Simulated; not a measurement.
# Pr3Pd3, a composed functional +U: a self-consistent calculation at fixed positions

Program: an electronic-structure code (development build), plane waves with its own PAW datasets. The cell is a slab in vacuum. It was generated, and needn't be a real material.

## Input

Lengths are in Å, energies in eV and positions fractional. Keys for the starting density, mixing and convergence are left out.

```yaml
crystal:
  lattice:
    - [3.557509, 0.0, 0.0]
    - [-0.009833, 3.61009, 0.0]
    - [0.0, 0.0, 26.10248142]
  atoms:
    - { symbol: Pr, position: [0.462422, 0.562463, 0.389474], spin: 2.0 }
    - { symbol: Pr, position: [0.468866, 0.478468, 0.53560721], spin: 2.0 }
    - { symbol: Pr, position: [0.459481, 0.524183, 0.67436046], spin: 2.0 }
    - { symbol: Pd, position: [0.029599, 0.97761, 0.32563954], spin: 1.0 }
    - { symbol: Pd, position: [0.020667, 0.016824, 0.46501187], spin: 1.0 }
    - { symbol: Pd, position: [0.904294, 0.014753, 0.60683952], spin: 1.0 }
kpoints:
  mp_grid: { grid: [5, 5, 1], shift: [0.5, 0.5, 0.0] }
magnetization:
  spin_polarized: true
scf:
  occupations: { method: fermi_dirac }
hamiltonian:
  pseudopotentials: { kind: paw }
  xc: { exchange: r2scan, correlation: pbesol }
  hubbard:
    projectors: all-electron-ortho-atomic
    sites: [{ species: Pr, l: f, u_eff: 5.58 }]
efield:
  axis: 3
  dipole_correction: true
basis:
  ecutwfc: 500
```

## Result

- Free energy: -41859.7148 eV per cell, -6976.6191 eV per atom (its zero depends on the PAW datasets)
- Energy extrapolated to zero smearing: -41859.6417 eV per cell
- Valence electrons: 93
- k-points at the start of the run: 13
- Spin: collinear
- Total spin moment of the cell: about 7.5 μB

Electrons near each atom are the smooth valence density's integral over a sphere (radii in Å: Pr 1.40, Pd 1.40). The spheres may overlap, only waves up to 11 Å⁻¹ are summed, and the values aren't ionic charges. The spin moments are the program's own, from other spheres that don't overlap.

| Atom | Electrons | Spin moment, μB |
|---|---|---|
| Pr 1 | 10.41 | 2.01 |
| Pr 2 | 10.40 | 2.04 |
| Pr 3 | 10.40 | 2.30 |
| Pd 4 | 17.22 | -0.04 |
| Pd 5 | 17.32 | -0.03 |
| Pd 6 | 17.36 | 0.01 |

Long-wave Fourier components of the smooth valence density, as its integral over the cell times exp(-iG·r), in electrons:

| h k l | d, Å | Re | Im |
|---|---|---|---|
| 0 0 1 | 26.102 | -67.9 | -2.65 |
| 0 0 2 | 13.051 | 15.8 | 1.41 |
| 0 0 3 | 8.701 | 18.7 | 2.93 |
| 0 0 4 | 6.526 | -16.3 | -4.57 |
| 0 0 5 | 5.221 | -4.28 | -1.29 |
| 0 0 6 | 4.350 | 14.1 | 12.0 |
| 0 0 7 | 3.729 | -5.49 | -18.9 |
| 0 1 0 | 3.610 | 19.6 | 1.99 |
| 0 1 1 | 3.576 | -11.4 | -9.79 |
| 0 1 -1 | 3.576 | -17.6 | 9.53 |
| 1 0 0 | 3.558 | 17.0 | -1.32 |
| 1 0 1 | 3.525 | -18.9 | -10.3 |
| 1 0 -1 | 3.525 | -6.13 | 10.8 |
| 0 1 2 | 3.479 | -0.31 | 2.05 |

This state isn't known to be the ground state. An open f shell has many self-consistent states, and a run often ends in a higher one.
